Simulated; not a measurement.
# B4Br2, PBE: a self-consistent calculation at fixed positions

Program: an electronic-structure code (development build), plane waves with its own PAW datasets. The cell is a known structure type with other elements put in, at an estimated volume. It was generated, and needn't be a real material.

## Input

Lengths are in Å, energies in eV and positions fractional. Keys for the starting density, mixing and convergence are left out.

```yaml
crystal:
  lattice:
    - [3.745344, 0.0, 0.0]
    - [-1.872672, 3.243566, 0.0]
    - [0.0, 0.0, 9.174076]
  atoms:
    - { symbol: B, position: [0.0, 0.0, 0.38] }
    - { symbol: B, position: [0.0, 0.0, 0.62] }
    - { symbol: B, position: [0.6667, 0.3333, 0.023] }
    - { symbol: B, position: [0.3333, 0.6667, 0.977] }
    - { symbol: Br, position: [0.6667, 0.3333, 0.306] }
    - { symbol: Br, position: [0.3333, 0.6667, 0.694] }
kpoints:
  mp_grid: { grid: [6, 6, 2], shift: [0.0, 0.0, 0.5] }
magnetization:
  spin_polarized: false
scf:
  occupations: { method: fermi_dirac }
  lower_state_search: "off"
hamiltonian:
  pseudopotentials: { kind: paw }
  xc: pbe
basis:
  ecutwfc: 420
```

## Result

- Free energy: -6178.9462 eV per cell, -1029.8244 eV per atom (its zero depends on the PAW datasets)
- Energy extrapolated to zero smearing: -6178.8898 eV per cell
- Valence electrons: 26
- k-points at the start of the run: 21
- Spin: not polarised

Electrons near each atom are the smooth valence density's integral over a sphere (radii in Å: B 1.15, Br 1.40). The spheres may overlap, only waves up to 11 Å⁻¹ are summed, and the values aren't ionic charges.

| Atom | Electrons |
|---|---|
| B 1 | 2.40 |
| B 2 | 2.40 |
| B 3 | 2.18 |
| B 4 | 2.18 |
| Br 5 | 6.08 |
| Br 6 | 6.08 |

Long-wave Fourier components of the smooth valence density, as its integral over the cell times exp(-iG·r), in electrons:

| h k l | d, Å | Re | Im |
|---|---|---|---|
| 0 0 1 | 9.174 | -2.82 | 0.00 |
| 0 0 2 | 4.587 | -2.62 | 0.00 |
| 0 1 0 | 3.244 | -1.52 | 0.00 |
| 1 0 0 | 3.244 | -1.52 | 0.00 |
| 1 -1 0 | 3.244 | -1.53 | 0.00 |
| 1 0 1 | 3.058 | 2.75 | 0.00 |
| 1 0 -1 | 3.058 | -7.10 | 0.00 |
| 0 1 1 | 3.058 | -7.10 | 0.00 |
| 0 1 -1 | 3.058 | 2.75 | 0.00 |
| 1 -1 1 | 3.058 | -7.10 | 0.00 |
| 1 -1 -1 | 3.058 | 2.75 | 0.00 |
| 0 0 3 | 3.058 | 9.11 | 0.00 |
| 0 1 2 | 2.648 | 2.82 | 0.00 |
| 0 1 -2 | 2.648 | -1.16 | 0.00 |

This state isn't known to be the ground state.
